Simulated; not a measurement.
# Mn4NdNa, a composed functional: a self-consistent calculation at fixed positions

Program: an electronic-structure code (development build), plane waves with its own PAW datasets. The cell is a crystal's, with a point defect. It was generated, and needn't be a real material.

## Input

Lengths are in Å, energies in eV and positions fractional. Keys for the starting density, mixing and convergence are left out.

```yaml
crystal:
  lattice:
    - [0.043723, 3.90227, 3.800999]
    - [3.79658, 0.040374, 3.804348]
    - [3.860814, 3.969852, -0.023859]
  atoms:
    - { symbol: Mn, position: [0.643967, 0.565466, 0.627914] }
    - { symbol: Mn, position: [0.089743, 0.645007, 0.63293] }
    - { symbol: Mn, position: [0.603884, 0.593606, 0.106012] }
    - { symbol: Mn, position: [0.674225, 0.062246, 0.640258] }
    - { symbol: Nd, position: [0.043954, 0.994062, 0.939105] }
    - { symbol: Na, position: [0.223579, 0.243759, 0.242739] }
kpoints:
  mp_grid: { grid: [4, 4, 4], shift: [0.5, 0.5, 0.5] }
magnetization:
  spin_polarized: false
scf:
  occupations: { method: fermi_dirac }
  lower_state_search: "off"
hamiltonian:
  pseudopotentials: { kind: paw }
  xc: { exchange: rpbe, correlation: lda }
basis:
  ecutwfc: 420
```

## Result

- Free energy: -24625.0905 eV per cell, -4104.1818 eV per atom (its zero depends on the PAW datasets)
- Energy extrapolated to zero smearing: -24624.6941 eV per cell
- Valence electrons: 83
- k-points at the start of the run: 32
- Spin: not polarised

Electrons near each atom are the smooth valence density's integral over a sphere (radii in Å: Mn 1.40, Nd 1.40, Na 1.40). The spheres may overlap, only waves up to 11 Å⁻¹ are summed, and the values aren't ionic charges.

| Atom | Electrons |
|---|---|
| Mn 1 | 14.34 |
| Mn 2 | 14.50 |
| Mn 3 | 14.32 |
| Mn 4 | 14.52 |
| Nd 5 | 11.62 |
| Na 6 | 8.43 |

Long-wave Fourier components of the smooth valence density, as its integral over the cell times exp(-iG·r), in electrons:

| h k l | d, Å | Re | Im |
|---|---|---|---|
| 0 0 1 | 4.499 | -5.98 | 16.4 |
| 1 1 1 | 4.462 | -7.46 | -10.4 |
| 0 1 0 | 4.400 | -8.19 | 9.83 |
| 1 0 0 | 4.396 | -2.43 | 11.8 |
| 1 0 1 | 3.915 | -10.1 | -0.09 |
| 1 1 0 | 3.814 | 5.82 | -2.57 |
| 0 1 1 | 3.806 | -4.71 | 2.63 |
| 1 1 2 | 2.768 | 13.0 | -3.72 |
| 0 1 -1 | 2.741 | 12.3 | -4.38 |
| 2 1 1 | 2.723 | 9.84 | 0.30 |
| 1 0 -1 | 2.701 | 10.9 | -8.52 |
| 1 -1 0 | 2.691 | 13.3 | -3.17 |
| 1 2 1 | 2.687 | 12.1 | -1.33 |
| 1 0 2 | 2.373 | 16.2 | 16.6 |

This state isn't known to be the ground state.
